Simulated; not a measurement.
# Si4O8, a composed functional: a self-consistent calculation at fixed positions

Program: an electronic-structure code (development build), plane waves with its own PAW datasets. The cell matches entry 8104535 of the Crystallography Open Database, at 1.012 times its volume per atom.

## Input

Lengths are in Å, energies in eV and positions fractional. Keys for the starting density, mixing and convergence are left out.

```yaml
crystal:
  lattice:
    - [4.40020124, 2.52996509, 0.0]
    - [4.40020124, -2.52996509, 0.0]
    - [0.0, 0.0, -8.26920521]
  atoms:
    - { symbol: Si, position: [0.7034, 0.633, 0.812] }
    - { symbol: Si, position: [0.2966, 0.367, 0.312] }
    - { symbol: Si, position: [0.633, 0.7034, 0.188] }
    - { symbol: Si, position: [0.367, 0.2966, 0.688] }
    - { symbol: O, position: [0.3273, 0.3273, 0.5] }
    - { symbol: O, position: [0.6727, 0.6727, 0.0] }
    - { symbol: O, position: [0.5572, 0.4428, 0.75] }
    - { symbol: O, position: [0.4428, 0.5572, 0.25] }
    - { symbol: O, position: [0.5563, 0.9503, 0.7284] }
    - { symbol: O, position: [0.4437, 0.0497, 0.2284] }
    - { symbol: O, position: [0.9503, 0.5563, 0.2716] }
    - { symbol: O, position: [0.0497, 0.4437, 0.7716] }
kpoints:
  mp_grid: { grid: [4, 4, 2], shift: [0.0, 0.0, 0.0] }
magnetization:
  spin_polarized: false
scf:
  occupations: { method: cold, width: 0.0175 }
  lower_state_search: "off"
hamiltonian:
  pseudopotentials: { kind: paw }
  xc: { exchange: rpw86, correlation: pbe }
basis:
  ecutwfc: 420
```

## Result

- Free energy: -7188.9198 eV per cell, -599.0767 eV per atom (its zero depends on the PAW datasets)
- Energy extrapolated to zero smearing: -7188.9198 eV per cell
- Valence electrons: 64
- k-points at the start of the run: 14
- Spin: not polarised

Electrons near each atom are the smooth valence density's integral over a sphere (radii in Å: Si 1.40, O 0.95). The spheres may overlap, only waves up to 11 Å⁻¹ are summed, and the values aren't ionic charges.

| Atom | Electrons |
|---|---|
| Si 1 | 8.39 |
| Si 2 | 8.39 |
| Si 3 | 8.39 |
| Si 4 | 8.39 |
| O 5 | 6.08 |
| O 6 | 6.08 |
| O 7 | 6.07 |
| O 8 | 6.07 |
| O 9 | 6.10 |
| O 10 | 6.10 |
| O 11 | 6.10 |
| O 12 | 6.10 |

Long-wave Fourier components of the smooth valence density, as its integral over the cell times exp(-iG·r), in electrons:

| h k l | d, Å | Re | Im |
|---|---|---|---|
| 1 1 0 | 4.400 | -20.7 | 0.00 |
| 0 1 0 | 4.387 | -18.6 | 0.00 |
| 1 0 0 | 4.387 | -18.6 | 0.00 |
| 0 0 2 | 4.135 | -25.3 | 0.00 |
| 1 1 1 | 3.885 | 0.00 | -10.7 |
| 1 1 -1 | 3.885 | 0.00 | -10.7 |
| 0 1 1 | 3.875 | 4.67 | 10.2 |
| 0 1 -1 | 3.875 | -4.67 | 10.2 |
| 1 0 1 | 3.875 | -4.67 | 10.2 |
| 1 0 -1 | 3.875 | 4.67 | 10.2 |
| 1 1 2 | 3.013 | 4.60 | 0.00 |
| 1 1 -2 | 3.013 | 4.60 | 0.00 |
| 0 1 2 | 3.009 | 5.37 | -5.13 |
| 0 1 -2 | 3.009 | 5.37 | 5.13 |

This state isn't known to be the ground state.
